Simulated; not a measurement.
# Sr2H2I2, r2SCAN: a self-consistent calculation at fixed positions

Program: an electronic-structure code (development build), plane waves with its own PAW datasets. The cell is strained, with displaced atoms. It was generated, and needn't be a real material.

## Input

Lengths are in Å, energies in eV and positions fractional. Keys for the starting density, mixing and convergence are left out.

```yaml
crystal:
  lattice:
    - [4.362129, -0.041987, -0.010754]
    - [-0.041987, 4.393717, -0.017973]
    - [-0.020789, -0.034746, 8.506284]
  atoms:
    - { symbol: Sr, position: [0.99749, 0.51974, 0.189768] }
    - { symbol: Sr, position: [0.473326, 0.016227, 0.79421] }
    - { symbol: H, position: [0.056808, 0.028021, 0.966491] }
    - { symbol: H, position: [0.499286, 0.485342, 0.996325] }
    - { symbol: I, position: [0.981959, 0.439471, 0.696787] }
    - { symbol: I, position: [0.504101, 0.952291, 0.282435] }
kpoints:
  mp_grid: { grid: [4, 4, 2], shift: [0.0, 0.0, 0.0] }
magnetization:
  spin_polarized: false
scf:
  occupations: { method: fermi_dirac }
  lower_state_search: "off"
hamiltonian:
  pseudopotentials: { kind: paw }
  xc: r2scan
basis:
  ecutwfc: 500
```

## Result

- Free energy: -22204.5829 eV per cell, -3700.7638 eV per atom (its zero depends on the PAW datasets)
- Energy extrapolated to zero smearing: -22204.5829 eV per cell
- Valence electrons: 56
- k-points at the start of the run: 20
- Spin: not polarised

Electrons near each atom are the smooth valence density's integral over a sphere (radii in Å: Sr 1.40, H 0.66, I 1.40). The spheres may overlap, only waves up to 11 Å⁻¹ are summed, and the values aren't ionic charges.

| Atom | Electrons |
|---|---|
| Sr 1 | 8.01 |
| Sr 2 | 8.04 |
| H 3 | 0.63 |
| H 4 | 0.62 |
| I 5 | 15.23 |
| I 6 | 15.23 |

Long-wave Fourier components of the smooth valence density, as its integral over the cell times exp(-iG·r), in electrons:

| h k l | d, Å | Re | Im |
|---|---|---|---|
| 0 0 1 | 8.506 | -0.63 | 0.01 |
| 0 1 0 | 4.393 | 0.37 | -1.12 |
| 1 0 0 | 4.362 | -0.06 | 0.48 |
| 0 0 2 | 4.253 | -30.0 | -3.44 |
| 0 1 -1 | 3.916 | -8.47 | 11.6 |
| 0 1 1 | 3.890 | 10.0 | -10.3 |
| 1 0 -1 | 3.889 | -1.13 | -13.7 |
| 1 0 1 | 3.873 | -0.91 | 11.5 |
| 1 -1 0 | 3.125 | -27.8 | 3.94 |
| 0 1 -2 | 3.068 | 0.70 | -16.0 |
| 1 1 0 | 3.066 | -26.8 | -7.83 |
| 1 0 -2 | 3.053 | 0.65 | 15.1 |
| 0 1 2 | 3.043 | -5.10 | 15.8 |
| 1 0 2 | 3.037 | 3.05 | -16.6 |

This state isn't known to be the ground state.
